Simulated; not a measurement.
# BH3, a composed functional: a self-consistent calculation at fixed positions

Program: an electronic-structure code (development build), plane waves with its own PAW datasets. The system is an isolated atom, molecule or cluster in a periodic box.

## Input

Lengths are in Å, energies in eV and positions fractional. Keys for the starting density, mixing and convergence are left out.

```yaml
crystal:
  lattice:
    - [11.025468, 0.0, 0.0]
    - [0.0, 9.942928, 0.0]
    - [0.0, 0.0, 11.286899]
  atoms:
    - { symbol: B, position: [0.53072841, 0.498003395, 0.497943301] }
    - { symbol: H, position: [0.425154755, 0.494749717, 0.494967377] }
    - { symbol: H, position: [0.574834753, 0.471443627, 0.584692802] }
    - { symbol: H, position: [0.574845245, 0.528556373, 0.415307198] }
kpoints:
  mp_grid: { grid: [1, 1, 1], shift: [0, 0, 0] }
magnetization:
  spin_polarized: false
scf:
  occupations: { method: fermi_dirac }
hamiltonian:
  pseudopotentials: { kind: paw }
  xc:
    exchange: hjs_pbesol
    correlation: pbesol
    exx: { coeff: 0.279, omega: 0.204 }
basis:
  ecutwfc: 420
```

## Result

- Free energy: -199.8268 eV per cell, -49.9567 eV per atom (its zero depends on the PAW datasets)
- Valence electrons: 6
- k-points at the start of the run: 1
- Spin: not polarised

Electrons near each atom are the smooth valence density's integral over a sphere (radii in Å: B 1.15, H 0.66). The spheres may overlap, only waves up to 11 Å⁻¹ are summed, and the values aren't ionic charges.

| Atom | Electrons |
|---|---|
| B 1 | 3.36 |
| H 2 | 0.82 |
| H 3 | 0.85 |
| H 4 | 0.88 |

Long-wave Fourier components of the smooth valence density, as its integral over the cell times exp(-iG·r), in electrons:

| h k l | d, Å | Re | Im |
|---|---|---|---|
| 0 0 1 | 11.287 | -5.46 | -0.06 |
| 1 0 0 | 11.025 | -5.34 | 0.96 |
| 0 1 0 | 9.943 | -5.69 | -0.07 |
| 1 0 1 | 7.887 | 4.86 | -0.75 |
| 1 0 -1 | 7.887 | 4.87 | -0.86 |
| 0 1 1 | 7.461 | 5.38 | 0.13 |
| 0 1 -1 | 7.461 | 4.98 | 0.00 |
| 1 1 0 | 7.384 | 5.05 | -0.85 |
| 1 -1 0 | 7.384 | 5.08 | -0.97 |
| 1 1 1 | 6.179 | -4.78 | 0.72 |
| 1 1 -1 | 6.179 | -4.44 | 0.68 |
| 1 -1 1 | 6.179 | -4.45 | 0.68 |
| 1 -1 -1 | 6.179 | -4.82 | 0.95 |
| 0 0 2 | 5.643 | 4.09 | 0.11 |

This state isn't known to be the ground state.
